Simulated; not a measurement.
# BeTe, ωPBEh with spin-orbit coupling: a self-consistent calculation at fixed positions

Program: an electronic-structure code (development build), plane waves with its own PAW datasets. The cell matches entry 9008838 of the Crystallography Open Database, at 1.044 times its volume per atom.

## Input

Lengths are in Å, energies in eV and positions fractional. Keys for the starting density, mixing and convergence are left out.

```yaml
crystal:
  lattice:
    - [0.0, 2.809663, 2.809663]
    - [2.809663, 0.0, 2.809663]
    - [2.809663, 2.809663, 0.0]
  atoms:
    - { symbol: Be, position: [0.0, 0.0, 0.0] }
    - { symbol: Te, position: [0.25, 0.25, 0.25] }
kpoints:
  mp_grid: { grid: [3, 3, 3], shift: [0, 0, 0] }
magnetization:
  noncollinear: true
  spin_orbit: true
scf:
  occupations: { method: fermi_dirac }
hamiltonian:
  pseudopotentials: { kind: paw_fr }
  xc: wpbeh
basis:
  ecutwfc: 420
```

## Result

The hybrid ran on the mesh above. Its free energy and density were then corrected to a 6×6×6 mesh, by adding the change that a PBE run showed between the two meshes.

- Free energy: -7072.6376 eV per cell, -3536.3188 eV per atom (its zero depends on the PAW datasets)
- Valence electrons: 18
- k-points at the start of the run: 4
- Spin: spinor wavefunctions, with every site's spin moment under 0.01 μB

Electrons near each atom are the smooth valence density's integral over a sphere (radii in Å: Be 1.31, Te 1.40). The spheres may overlap, only waves up to 11 Å⁻¹ are summed, and the values aren't ionic charges.

| Atom | Electrons |
|---|---|
| Be 1 | 1.93 |
| Te 2 | 14.31 |

Long-wave Fourier components of the smooth valence density, as its integral over the cell times exp(-iG·r), in electrons:

| h k l | d, Å | Re | Im |
|---|---|---|---|
| 0 1 0 | 3.244 | 0.67 | -10.1 |
| 1 0 0 | 3.244 | 0.67 | -10.1 |
| 0 0 1 | 3.244 | 0.67 | -10.1 |
| 1 1 1 | 3.244 | 0.67 | 10.1 |
| 0 1 1 | 2.810 | -8.43 | 0.00 |
| 1 0 1 | 2.810 | -8.43 | 0.00 |
| 1 1 0 | 2.810 | -8.43 | 0.00 |
| 0 1 -1 | 1.987 | 5.93 | 0.00 |
| 1 0 -1 | 1.987 | 5.93 | 0.00 |
| 1 1 2 | 1.987 | 5.93 | 0.00 |
| 1 2 1 | 1.987 | 5.93 | 0.00 |
| 1 -1 0 | 1.987 | 5.93 | 0.00 |
| 2 1 1 | 1.987 | 5.93 | 0.00 |
| 0 2 1 | 1.694 | -0.11 | 4.63 |

This state isn't known to be the ground state.
